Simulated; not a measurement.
# O2Sb4Ba4Mn4, PBE +U: a self-consistent calculation at fixed positions

Program: an electronic-structure code (development build), plane waves with its own PAW datasets. The cell is strained, with displaced atoms. It was generated, and needn't be a real material.

## Input

Lengths are in Å, energies in eV and positions fractional. Keys for the starting density, mixing and convergence are left out.

```yaml
crystal:
  lattice:
    - [4.497048, -0.027175, -0.028408]
    - [-2.272058, 4.024358, -0.038907]
    - [-0.120869, -0.260935, 19.179103]
  atoms:
    - { symbol: O, position: [0.320137, 0.654755, 0.743712] }
    - { symbol: O, position: [0.722319, 0.349042, 0.25513] }
    - { symbol: Sb, position: [0.310441, 0.671778, 0.386901] }
    - { symbol: Sb, position: [0.71093, 0.339557, 0.887857] }
    - { symbol: Sb, position: [0.367176, 0.680588, 0.117096] }
    - { symbol: Sb, position: [0.678192, 0.303718, 0.611563] }
    - { symbol: Ba, position: [0.960397, 0.982282, 0.258427] }
    - { symbol: Ba, position: [0.037824, 0.038206, 0.741273] }
    - { symbol: Ba, position: [0.998667, 0.059344, 0.001798] }
    - { symbol: Ba, position: [0.989689, 0.019191, 0.503875] }
    - { symbol: Mn, position: [0.289928, 0.648666, 0.6466], spin: 4.5 }
    - { symbol: Mn, position: [0.686954, 0.335739, 0.155016], spin: 4.5 }
    - { symbol: Mn, position: [0.356199, 0.683161, 0.851654], spin: -4.5 }
    - { symbol: Mn, position: [0.651228, 0.338271, 0.354341], spin: -4.5 }
kpoints:
  mp_grid: { grid: [5, 5, 1], shift: [0.5, 0.0, 0.5] }
magnetization:
  spin_polarized: true
scf:
  occupations: { method: fermi_dirac }
hamiltonian:
  pseudopotentials: { kind: paw }
  xc: pbe
  hubbard:
    projectors: all-electron-ortho-atomic
    sites: [{ species: Mn, l: d, u_eff: 1.37 }]
basis:
  ecutwfc: 420
```

## Result

- Free energy: -66471.6890 eV per cell, -4747.9778 eV per atom (its zero depends on the PAW datasets)
- Energy extrapolated to zero smearing: -66471.6664 eV per cell
- Valence electrons: 172
- k-points at the start of the run: 13
- Spin: collinear
- Total spin moment of the cell: about -0.1 μB

Electrons near each atom are the smooth valence density's integral over a sphere (radii in Å: O 0.95, Sb 1.40, Ba 1.40, Mn 1.40). The spheres may overlap, only waves up to 11 Å⁻¹ are summed, and the values aren't ionic charges. The spin moments are the program's own, from other spheres that don't overlap.

| Atom | Electrons | Spin moment, μB |
|---|---|---|
| O 1 | 5.72 | 0.04 |
| O 2 | 5.74 | -0.01 |
| Sb 3 | 13.34 | 0.01 |
| Sb 4 | 13.33 | 0.01 |
| Sb 5 | 13.32 | -0.01 |
| Sb 6 | 13.40 | 0.00 |
| Ba 7 | 7.50 | 0.00 |
| Ba 8 | 7.47 | 0.01 |
| Ba 9 | 7.42 | 0.00 |
| Ba 10 | 7.42 | 0.01 |
| Mn 11 | 14.56 | 3.36 |
| Mn 12 | 14.34 | 3.51 |
| Mn 13 | 14.15 | -3.73 |
| Mn 14 | 14.39 | -3.49 |

Long-wave Fourier components of the smooth valence density, as its integral over the cell times exp(-iG·r), in electrons:

| h k l | d, Å | Re | Im |
|---|---|---|---|
| 0 0 1 | 19.173 | -2.59 | -0.64 |
| 0 0 2 | 9.586 | -20.4 | -0.39 |
| 0 0 3 | 6.391 | 1.85 | 2.61 |
| 0 0 4 | 4.793 | -52.1 | 2.24 |
| 0 1 0 | 4.010 | -29.2 | -3.04 |
| 0 1 -1 | 3.946 | 13.7 | -0.13 |
| 1 -1 0 | 3.942 | -37.2 | 6.33 |
| 0 1 1 | 3.904 | -13.8 | 1.61 |
| 1 0 0 | 3.902 | -23.2 | 2.80 |
| 1 -1 1 | 3.863 | -15.6 | 1.62 |
| 1 -1 -1 | 3.860 | 19.1 | 6.08 |
| 1 0 -1 | 3.842 | -22.2 | 1.08 |
| 0 0 5 | 3.835 | 0.23 | 2.07 |
| 1 0 1 | 3.805 | 18.0 | 6.09 |

This state isn't known to be the ground state.
